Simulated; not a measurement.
# Br4Tl2, Hartree-Fock: a self-consistent calculation at fixed positions

Program: an electronic-structure code (development build), plane waves with its own PAW datasets. The cell is a known structure type with other elements put in, at an estimated volume. It was generated, and needn't be a real material.

## Input

Lengths are in Å, energies in eV and positions fractional. Keys for the starting density, mixing and convergence are left out.

```yaml
crystal:
  lattice:
    - [2.03607, 3.526575, 0.0]
    - [-2.03607, 3.526575, 0.0]
    - [0.0, 0.0, 12.835671]
  atoms:
    - { symbol: Br, position: [0.3333, 0.3334, 0.0] }
    - { symbol: Br, position: [0.6666, 0.6667, 0.5] }
    - { symbol: Tl, position: [0.3333, 0.3334, 0.375] }
    - { symbol: Tl, position: [0.6666, 0.6667, 0.875] }
    - { symbol: Br, position: [0.0, 0.0, 0.25] }
    - { symbol: Br, position: [0.0, 0.0, 0.75] }
kpoints:
  mp_grid: { grid: [3, 3, 1], shift: [0, 0, 0] }
magnetization:
  spin_polarized: false
scf:
  occupations: { method: fermi_dirac }
hamiltonian:
  pseudopotentials: { kind: paw }
  xc: hf
basis:
  ecutwfc: 420
```

## Result

The hybrid ran on the mesh above. Its free energy and density were then corrected to a 5×5×2 mesh, by adding the change that a PBE run showed between the two meshes.

- Free energy: -33598.0262 eV per cell, -5599.6710 eV per atom (its zero depends on the PAW datasets)
- Valence electrons: 54
- k-points at the start of the run: 4
- Spin: not polarised

Electrons near each atom are the smooth valence density's integral over a sphere (radii in Å: Br 1.40, Tl 1.40). The spheres may overlap, only waves up to 11 Å⁻¹ are summed, and the values aren't ionic charges.

| Atom | Electrons |
|---|---|
| Br 1 | 6.13 |
| Br 2 | 6.13 |
| Tl 3 | 11.12 |
| Tl 4 | 11.12 |
| Br 5 | 6.13 |
| Br 6 | 6.13 |

Long-wave Fourier components of the smooth valence density, as its integral over the cell times exp(-iG·r), in electrons:

| h k l | d, Å | Re | Im |
|---|---|---|---|
| 0 0 2 | 6.418 | 0.00 | 21.7 |
| 0 1 0 | 3.527 | -4.27 | 0.02 |
| 1 0 0 | 3.527 | -4.27 | -0.02 |
| 1 1 0 | 3.527 | -4.27 | 0.00 |
| 0 1 1 | 3.401 | -9.46 | 3.38 |
| 0 1 -1 | 3.401 | 9.48 | 3.40 |
| 1 0 1 | 3.401 | -9.48 | 3.40 |
| 1 0 -1 | 3.401 | 9.46 | 3.38 |
| 1 1 1 | 3.401 | 9.47 | -3.41 |
| 1 1 -1 | 3.401 | -9.47 | -3.41 |
| 0 0 4 | 3.209 | -1.94 | 0.00 |
| 0 1 2 | 3.091 | -9.08 | -7.10 |
| 0 1 -2 | 3.091 | -9.07 | 7.10 |
| 1 0 2 | 3.091 | -9.07 | -7.10 |

This state isn't known to be the ground state.
